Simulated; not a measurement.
# Au6Mn2, PBE: a self-consistent calculation at fixed positions

Program: an electronic-structure code (development build), plane waves with its own PAW datasets. The cell is a known structure type with other elements put in, at an estimated volume. It was generated, and needn't be a real material.

## Input

Lengths are in Å, energies in eV and positions fractional. Keys for the starting density, mixing and convergence are left out.

```yaml
crystal:
  lattice:
    - [0.0, 4.190955, 0.0]
    - [4.190955, 0.0, 0.0]
    - [2.095478, 2.095478, -8.29837]
  atoms:
    - { symbol: Au, position: [0.75, 0.25, 0.5] }
    - { symbol: Au, position: [0.25, 0.75, 0.5] }
    - { symbol: Au, position: [0.5, 0.0, 0.0] }
    - { symbol: Au, position: [0.0, 0.5, 0.0] }
    - { symbol: Au, position: [0.3745, 0.3745, 0.251] }
    - { symbol: Au, position: [0.6255, 0.6255, 0.749] }
    - { symbol: Mn, position: [0.12465, 0.12465, 0.7507] }
    - { symbol: Mn, position: [0.87535, 0.87535, 0.2493] }
kpoints:
  mp_grid: { grid: [5, 5, 2], shift: [0.5, 0.5, 0.5] }
magnetization:
  spin_polarized: false
scf:
  occupations: { method: fermi_dirac }
  lower_state_search: "off"
hamiltonian:
  pseudopotentials: { kind: paw }
  xc: pbe
basis:
  ecutwfc: 420
```

## Result

- Free energy: -86689.4806 eV per cell, -10836.1851 eV per atom (its zero depends on the PAW datasets)
- Energy extrapolated to zero smearing: -86689.1437 eV per cell
- Valence electrons: 144
- k-points at the start of the run: 15
- Spin: not polarised

Electrons near each atom are the smooth valence density's integral over a sphere (radii in Å: Au 1.40, Mn 1.40). The spheres may overlap, only waves up to 11 Å⁻¹ are summed, and the values aren't ionic charges.

| Atom | Electrons |
|---|---|
| Au 1 | 17.76 |
| Au 2 | 17.76 |
| Au 3 | 17.76 |
| Au 4 | 17.76 |
| Au 5 | 17.76 |
| Au 6 | 17.76 |
| Mn 7 | 14.00 |
| Mn 8 | 14.00 |

Long-wave Fourier components of the smooth valence density, as its integral over the cell times exp(-iG·r), in electrons:

| h k l | d, Å | Re | Im |
|---|---|---|---|
| 0 0 1 | 8.298 | -0.08 | 0.00 |
| 0 0 2 | 4.149 | 4.87 | 0.00 |
| 0 1 1 | 4.063 | -3.27 | 0.00 |
| 1 0 1 | 4.063 | -3.27 | 0.00 |
| 0 1 0 | 4.063 | -3.27 | 0.00 |
| 1 0 0 | 4.063 | -3.27 | 0.00 |
| 0 1 2 | 3.341 | 2.78 | 0.00 |
| 0 1 -1 | 3.341 | 2.78 | 0.00 |
| 1 0 2 | 3.341 | 2.78 | 0.00 |
| 1 0 -1 | 3.341 | 2.78 | 0.00 |
| 1 1 1 | 2.963 | -2.64 | 0.00 |
| 1 -1 0 | 2.963 | -2.64 | 0.00 |
| 1 -1 1 | 2.791 | -0.05 | 0.00 |
| 1 -1 -1 | 2.791 | -0.05 | 0.00 |

This state isn't known to be the ground state.
